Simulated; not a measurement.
# SiCaO4Li2, PBE: a self-consistent calculation at fixed positions

Program: an electronic-structure code (development build), plane waves with its own PAW datasets. The cell is strained, with displaced atoms. It was generated, and needn't be a real material.

## Input

Lengths are in Å, energies in eV and positions fractional. Keys for the starting density, mixing and convergence are left out.

```yaml
crystal:
  lattice:
    - [-2.562424, 2.503595, 3.250306]
    - [2.469515, -2.535598, 3.202913]
    - [2.516342, 2.489515, -3.275209]
  atoms:
    - { symbol: Si, position: [0.989002, 0.971008, 0.985193] }
    - { symbol: Ca, position: [0.489175, 0.516092, 0.01396] }
    - { symbol: O, position: [0.30767, 0.311896, 0.370806] }
    - { symbol: O, position: [0.674186, 0.048291, 0.974458] }
    - { symbol: O, position: [0.936419, 0.918515, 0.591875] }
    - { symbol: O, position: [0.071304, 0.682069, 0.003971] }
    - { symbol: Li, position: [0.752406, 0.246108, 0.45655] }
    - { symbol: Li, position: [0.248567, 0.749147, 0.493208] }
kpoints:
  mp_grid: { grid: [5, 5, 5], shift: [0.0, 0.0, 0.5] }
magnetization:
  spin_polarized: false
scf:
  occupations: { method: fermi_dirac }
  lower_state_search: "off"
hamiltonian:
  pseudopotentials: { kind: paw }
  xc: pbe
basis:
  ecutwfc: 420
```

## Result

- Free energy: -5142.3226 eV per cell, -642.7903 eV per atom (its zero depends on the PAW datasets)
- Energy extrapolated to zero smearing: -5142.3226 eV per cell
- Valence electrons: 44
- k-points at the start of the run: 63
- Spin: not polarised

Electrons near each atom are the smooth valence density's integral over a sphere (radii in Å: Si 1.40, Ca 1.40, O 0.95, Li 1.40). The spheres may overlap, only waves up to 11 Å⁻¹ are summed, and the values aren't ionic charges.

| Atom | Electrons |
|---|---|
| Si 1 | 8.19 |
| Ca 2 | 8.64 |
| O 3 | 5.88 |
| O 4 | 5.90 |
| O 5 | 5.84 |
| O 6 | 5.97 |
| Li 7 | 3.54 |
| Li 8 | 3.93 |

Long-wave Fourier components of the smooth valence density, as the integral over the cell of the density times exp(-iG·r), in electrons:

| h k l | d, Å | Re | Im |
|---|---|---|---|
| 1 0 -1 | 4.000 | -0.53 | -0.48 |
| 0 1 -1 | 3.968 | 0.16 | -0.22 |
| 1 0 0 | 3.929 | 0.20 | -0.85 |
| 0 1 0 | 3.890 | 0.31 | 1.90 |
| 1 -1 0 | 3.560 | 6.25 | 0.92 |
| 0 0 1 | 3.494 | 5.97 | -1.30 |
| 1 1 -1 | 3.225 | 2.81 | 1.07 |
| 1 -1 1 | 2.496 | -3.47 | 0.27 |
| 1 -1 -1 | 2.492 | -3.26 | 2.18 |
| 2 0 -1 | 2.406 | 7.39 | -12.9 |
| 1 1 -2 | 2.404 | 9.51 | 13.5 |
| 0 2 -1 | 2.375 | 8.55 | -14.0 |
| 1 1 0 | 2.338 | 7.10 | 12.9 |
| 2 -1 -1 | 2.136 | -7.06 | -6.48 |

This state isn't known to be the ground state.
